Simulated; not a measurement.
# NaI2N, r2SCAN: a self-consistent calculation at fixed positions

Program: an electronic-structure code (development build), plane waves with its own PAW datasets. The cell is a known structure type with other elements put in, at an estimated volume. It was generated, and needn't be a real material.

## Input

Lengths are in Å, energies in eV and positions fractional. Keys for the starting density, mixing and convergence are left out.

```yaml
crystal:
  lattice:
    - [2.439365, 4.198637, 0.0]
    - [2.439365, -4.198637, 0.0]
    - [0.0, 0.0, -6.068729]
  atoms:
    - { symbol: Na, position: [0.5, 0.5, 0.5] }
    - { symbol: I, position: [0.166, 0.834, 0.5] }
    - { symbol: I, position: [0.834, 0.166, 0.5] }
    - { symbol: "N", position: [0.5, 0.5, 0.0] }
kpoints:
  mp_grid: { grid: [4, 4, 3], shift: [0.0, 0.0, 0.5] }
magnetization:
  spin_polarized: false
scf:
  occupations: { method: fermi_dirac }
  lower_state_search: "off"
hamiltonian:
  pseudopotentials: { kind: paw }
  xc: r2scan
basis:
  ecutwfc: 500
```

## Result

- Free energy: -16920.8390 eV per cell, -4230.2097 eV per atom (its zero depends on the PAW datasets)
- Energy extrapolated to zero smearing: -16920.6616 eV per cell
- Valence electrons: 48
- k-points at the start of the run: 14
- Spin: not polarised

Electrons near each atom are the smooth valence density's integral over a sphere (radii in Å: Na 1.40, I 1.40, N 1.02). The spheres may overlap, only waves up to 11 Å⁻¹ are summed, and the values aren't ionic charges.

| Atom | Electrons |
|---|---|
| Na 1 | 8.57 |
| I 2 | 15.25 |
| I 3 | 15.25 |
| N 4 | 4.13 |

Long-wave Fourier components of the smooth valence density, as its integral over the cell times exp(-iG·r), in electrons:

| h k l | d, Å | Re | Im |
|---|---|---|---|
| 0 0 1 | 6.069 | -32.7 | 0.00 |
| 0 1 0 | 4.218 | 1.29 | 0.00 |
| 1 0 0 | 4.218 | 1.29 | 0.00 |
| 1 -1 0 | 4.199 | -1.01 | 0.00 |
| 0 1 1 | 3.464 | -7.96 | 0.00 |
| 0 1 -1 | 3.464 | -7.96 | 0.00 |
| 1 0 1 | 3.464 | -7.96 | 0.00 |
| 1 0 -1 | 3.464 | -7.96 | 0.00 |
| 1 -1 1 | 3.453 | 7.69 | 0.00 |
| 1 -1 -1 | 3.453 | 7.69 | 0.00 |
| 0 0 2 | 3.034 | 30.2 | 0.00 |
| 0 1 2 | 2.463 | -0.23 | 0.00 |
| 0 1 -2 | 2.463 | -0.23 | 0.00 |
| 1 0 2 | 2.463 | -0.23 | 0.00 |

This state isn't known to be the ground state.
